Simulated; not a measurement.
# Cu2, a composed functional +U: a self-consistent calculation at fixed positions

Program: an electronic-structure code (development build), plane waves with its own PAW datasets. The cell is a known structure type with other elements put in, at an estimated volume. It was generated, and needn't be a real material.

## Input

Lengths are in Å, energies in eV and positions fractional. Keys for the starting density, mixing and convergence are left out.

```yaml
crystal:
  lattice:
    - [0.0, 0.0, 2.971796]
    - [2.971796, 0.0, 0.0]
    - [0.0, 2.971796, 0.0]
  atoms:
    - { symbol: Cu, position: [0.0, 0.0, 0.0], spin: -1.0 }
    - { symbol: Cu, position: [0.5, 0.5, 0.5], spin: 1.0 }
kpoints:
  mp_grid: { grid: [6, 6, 6], shift: [0.5, 0.5, 0.5] }
magnetization:
  spin_polarized: true
scf:
  occupations: { method: cold, width: 0.018 }
hamiltonian:
  pseudopotentials: { kind: paw }
  xc: { exchange: r2scan, correlation: pbesol }
  hubbard:
    projectors: all-electron-ortho-atomic
    sites: [{ species: Cu, l: d, u: 6.16, j: 0.69 }]
basis:
  ecutwfc: 500
```

## Result

- Free energy: -13270.8562 eV per cell, -6635.4281 eV per atom (its zero depends on the PAW datasets)
- Energy extrapolated to zero smearing: -13270.8560 eV per cell
- Valence electrons: 38
- k-points at the start of the run: 10
- Spin: collinear
- Total spin moment of the cell: about 0.1 μB

Electrons near each atom are the smooth valence density's integral over a sphere (radii in Å: Cu 1.40). The spheres may overlap, only waves up to 11 Å⁻¹ are summed, and the values aren't ionic charges. The spin moments are the program's own, from other spheres that don't overlap.

| Atom | Electrons | Spin moment, μB |
|---|---|---|
| Cu 1 | 18.73 | 0.02 |
| Cu 2 | 18.73 | 0.02 |

Long-wave Fourier components of the smooth valence density, as its integral over the cell times exp(-iG·r), in electrons:

| h k l | d, Å | Re | Im |
|---|---|---|---|
| 0 1 1 | 2.101 | 23.8 | 0.00 |
| 0 1 -1 | 2.101 | 23.8 | 0.00 |
| 1 0 1 | 2.101 | 23.8 | 0.00 |
| 1 0 -1 | 2.101 | 23.8 | 0.00 |
| 1 1 0 | 2.101 | 23.8 | 0.00 |
| 1 -1 0 | 2.101 | 23.8 | 0.00 |
| 0 0 2 | 1.486 | 17.2 | 0.00 |
| 0 2 0 | 1.486 | 17.2 | 0.00 |
| 2 0 0 | 1.486 | 17.2 | 0.00 |
| 1 1 2 | 1.213 | 12.8 | 0.00 |
| 1 1 -2 | 1.213 | 12.8 | 0.00 |
| 1 2 1 | 1.213 | 12.8 | 0.00 |
| 1 2 -1 | 1.213 | 12.8 | 0.00 |
| 1 -2 1 | 1.213 | 12.8 | 0.00 |

This state isn't known to be the ground state.
